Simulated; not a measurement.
# FO5Li2I2, r2SCAN: a self-consistent calculation at fixed positions

Program: an electronic-structure code (development build), plane waves with its own PAW datasets. The cell is a crystal's, with a point defect. It was generated, and needn't be a real material.

## Input

Lengths are in Å, energies in eV and positions fractional. Keys for the starting density, mixing and convergence are left out.

```yaml
crystal:
  lattice:
    - [5.505939, 0.067709, 0.252981]
    - [-2.694332, 4.762114, -0.190025]
    - [0.238757, -0.069239, 5.338342]
  atoms:
    - { symbol: F, position: [0.350302, 0.129072, 0.938969] }
    - { symbol: O, position: [0.194691, 0.306308, 0.401216] }
    - { symbol: O, position: [0.891883, 0.237321, 0.902069] }
    - { symbol: O, position: [0.678325, 0.947447, 0.437383] }
    - { symbol: O, position: [0.766642, 0.657311, 0.887808] }
    - { symbol: O, position: [0.086614, 0.726388, 0.404619] }
    - { symbol: Li, position: [0.969813, 0.013165, 0.660808] }
    - { symbol: Li, position: [0.014028, 0.005528, 0.162252] }
    - { symbol: I, position: [0.350107, 0.683286, 0.286996] }
    - { symbol: I, position: [0.72166, 0.330191, 0.751547] }
kpoints:
  mp_grid: { grid: [4, 4, 4], shift: [0.0, 0.0, 0.5] }
magnetization:
  spin_polarized: false
scf:
  occupations: { method: methfessel_paxton, width: 0.1869 }
  lower_state_search: "off"
hamiltonian:
  pseudopotentials: { kind: paw }
  xc: r2scan
basis:
  ecutwfc: 500
```

## Result

- Free energy: -19109.0860 eV per cell, -1910.9086 eV per atom (its zero depends on the PAW datasets)
- Energy extrapolated to zero smearing: -19109.0820 eV per cell
- Valence electrons: 77
- k-points at the start of the run: 32
- Spin: not polarised

Electrons near each atom are the smooth valence density's integral over a sphere (radii in Å: F 0.96, O 0.95, Li 1.40, I 1.40). The spheres may overlap, only waves up to 11 Å⁻¹ are summed, and the values aren't ionic charges.

| Atom | Electrons |
|---|---|
| F 1 | 6.77 |
| O 2 | 5.69 |
| O 3 | 6.13 |
| O 4 | 5.72 |
| O 5 | 5.79 |
| O 6 | 5.95 |
| Li 7 | 3.55 |
| Li 8 | 3.28 |
| I 9 | 16.21 |
| I 10 | 16.74 |

Long-wave Fourier components of the smooth valence density, as its integral over the cell times exp(-iG·r), in electrons:

| h k l | d, Å | Re | Im |
|---|---|---|---|
| 0 0 1 | 5.320 | -2.51 | 1.10 |
| 1 0 0 | 4.818 | -0.36 | 3.19 |
| 0 1 0 | 4.793 | -2.83 | -3.30 |
| 1 -1 0 | 4.710 | -9.70 | 3.02 |
| 1 -1 1 | 3.699 | 22.8 | -13.5 |
| 1 0 1 | 3.694 | -27.6 | 8.68 |
| 0 1 -1 | 3.612 | -21.7 | -7.40 |
| 0 1 1 | 3.513 | 22.7 | -10.1 |
| 1 0 -1 | 3.459 | 24.4 | 2.26 |
| 1 -1 -1 | 3.376 | -15.9 | -8.50 |
| 1 1 0 | 2.794 | 9.67 | -3.74 |
| 2 -1 0 | 2.744 | 9.64 | -5.81 |
| 1 -2 0 | 2.731 | 11.9 | 1.20 |
| 0 0 2 | 2.660 | -6.99 | 23.0 |

This state isn't known to be the ground state.
